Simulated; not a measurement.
# Pb3O8V2, r2SCAN: a self-consistent calculation at fixed positions

Program: an electronic-structure code (development build), plane waves with its own PAW datasets. The cell is strained, with displaced atoms. It was generated, and needn't be a real material.

## Input

Lengths are in Å, energies in eV and positions fractional. Keys for the starting density, mixing and convergence are left out.

```yaml
crystal:
  lattice:
    - [7.85792084, 0.01367476, 0.03693879]
    - [5.46544727, 5.67973127, -0.00017911]
    - [5.48388883, 2.30947846, 5.19220952]
  atoms:
    - { symbol: Pb, position: [0.98276084, 0.98946042, 0.01464143] }
    - { symbol: O, position: [0.33381167, 0.33018071, 0.35472146] }
    - { symbol: O, position: [0.65117547, 0.66598349, 0.68073587] }
    - { symbol: O, position: [0.30216677, 0.25152686, 0.75955913] }
    - { symbol: O, position: [0.7408154, 0.28374354, 0.2828103] }
    - { symbol: O, position: [0.28015865, 0.76559371, 0.26534914] }
    - { symbol: O, position: [0.74090054, 0.7080608, 0.24674795] }
    - { symbol: O, position: [0.71686256, 0.24671717, 0.72200321] }
    - { symbol: O, position: [0.26107139, 0.70400584, 0.71715937] }
    - { symbol: Pb, position: [0.21057053, 0.22236245, 0.20303404] }
    - { symbol: Pb, position: [0.79340989, 0.79736037, 0.78852706] }
    - { symbol: V, position: [0.42598569, 0.40939078, 0.4107539] }
    - { symbol: V, position: [0.58686759, 0.59629164, 0.59016025] }
kpoints:
  mp_grid: { grid: [4, 4, 4], shift: [0.0, 0.0, 0.5] }
magnetization:
  spin_polarized: false
scf:
  occupations: { method: fermi_dirac }
  lower_state_search: "off"
hamiltonian:
  pseudopotentials: { kind: paw }
  xc: r2scan
basis:
  ecutwfc: 500
```

## Result

- Free energy: -46148.1339 eV per cell, -3549.8565 eV per atom (its zero depends on the PAW datasets)
- Energy extrapolated to zero smearing: -46148.1339 eV per cell
- Valence electrons: 116
- k-points at the start of the run: 32
- Spin: not polarised

Electrons near each atom are the smooth valence density's integral over a sphere (radii in Å: Pb 1.40, O 0.95, V 1.40). The spheres may overlap, only waves up to 11 Å⁻¹ are summed, and the values aren't ionic charges.

| Atom | Electrons |
|---|---|
| Pb 1 | 11.59 |
| O 2 | 5.78 |
| O 3 | 5.80 |
| O 4 | 5.60 |
| O 5 | 5.77 |
| O 6 | 5.58 |
| O 7 | 5.63 |
| O 8 | 5.60 |
| O 9 | 5.69 |
| Pb 10 | 11.59 |
| Pb 11 | 11.60 |
| V 12 | 14.95 |
| V 13 | 14.87 |

Long-wave Fourier components of the smooth valence density, as its integral over the cell times exp(-iG·r), in electrons:

| h k l | d, Å | Re | Im |
|---|---|---|---|
| 1 1 1 | 7.032 | -4.25 | 0.91 |
| 0 1 0 | 5.191 | -11.1 | 0.30 |
| 0 0 1 | 5.177 | -10.7 | -0.19 |
| 1 0 0 | 5.135 | -13.5 | 1.73 |
| 1 0 1 | 4.780 | 8.72 | -2.43 |
| 1 1 0 | 4.749 | 7.51 | 2.41 |
| 0 1 1 | 4.742 | 7.23 | 1.54 |
| 1 1 2 | 3.760 | -6.81 | 0.19 |
| 1 2 1 | 3.756 | -6.60 | -0.36 |
| 2 1 1 | 3.731 | -5.83 | 3.72 |
| 2 2 2 | 3.516 | -21.5 | 2.42 |
| 2 1 2 | 3.317 | 32.0 | 0.27 |
| 1 2 2 | 3.307 | 32.6 | -1.47 |
| 2 2 1 | 3.300 | 30.2 | -2.20 |

This state isn't known to be the ground state.
